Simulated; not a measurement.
# Al2As2Na2, r2SCAN: a self-consistent calculation at fixed positions

Program: an electronic-structure code (development build), plane waves with its own PAW datasets. The cell is a known structure type with other elements put in, then strained and with its atoms displaced. It was generated, and needn't be a real material.

## Input

Lengths are in Å, energies in eV and positions fractional. Keys for the starting density, mixing and convergence are left out.

```yaml
crystal:
  lattice:
    - [4.32738, -0.014977, -0.05242]
    - [-0.014977, 4.382891, 0.022601]
    - [-0.093545, 0.040332, 7.563907]
  atoms:
    - { symbol: Al, position: [0.758378, 0.255401, 0.008621] }
    - { symbol: Al, position: [0.250544, 0.760905, 0.997568] }
    - { symbol: As, position: [0.227189, 0.259566, 0.215423] }
    - { symbol: As, position: [0.727696, 0.745399, 0.782734] }
    - { symbol: Na, position: [0.248572, 0.248907, 0.61878] }
    - { symbol: Na, position: [0.764045, 0.744521, 0.377118] }
kpoints:
  mp_grid: { grid: [4, 4, 3], shift: [0.5, 0.0, 0.0] }
magnetization:
  spin_polarized: false
scf:
  occupations: { method: gaussian, width: 0.0177 }
  lower_state_search: "off"
hamiltonian:
  pseudopotentials: { kind: paw }
  xc: r2scan
basis:
  ecutwfc: 500
```

## Result

- Free energy: -13788.4547 eV per cell, -2298.0758 eV per atom (its zero depends on the PAW datasets)
- Energy extrapolated to zero smearing: -13788.4539 eV per cell
- Valence electrons: 54
- k-points at the start of the run: 24
- Spin: not polarised

Electrons near each atom are the smooth valence density's integral over a sphere (radii in Å: Al 1.40, As 1.40, Na 1.40). The spheres may overlap, only waves up to 11 Å⁻¹ are summed, and the values aren't ionic charges.

| Atom | Electrons |
|---|---|
| Al 1 | 1.91 |
| Al 2 | 1.88 |
| As 3 | 14.04 |
| As 4 | 14.00 |
| Na 5 | 8.22 |
| Na 6 | 8.23 |

Long-wave Fourier components of the smooth valence density, as its integral over the cell times exp(-iG·r), in electrons:

| h k l | d, Å | Re | Im |
|---|---|---|---|
| 0 0 1 | 7.562 | -1.64 | -0.22 |
| 0 1 0 | 4.383 | -1.27 | 0.02 |
| 1 0 0 | 4.326 | 0.84 | 0.01 |
| 0 1 1 | 3.809 | -12.7 | 0.57 |
| 1 0 -1 | 3.795 | 11.9 | 3.62 |
| 0 0 2 | 3.781 | -18.4 | -0.34 |
| 0 1 -1 | 3.775 | 12.6 | -0.55 |
| 1 0 1 | 3.716 | -12.6 | -3.55 |
| 1 -1 0 | 3.089 | 32.6 | 2.39 |
| 1 1 0 | 3.069 | -32.7 | -2.41 |
| 1 -1 -1 | 2.885 | -6.44 | 1.12 |
| 1 0 -2 | 2.882 | 20.9 | 0.20 |
| 0 1 2 | 2.878 | -20.3 | -0.58 |
| 1 1 -1 | 2.853 | 4.97 | -0.93 |

This state isn't known to be the ground state.
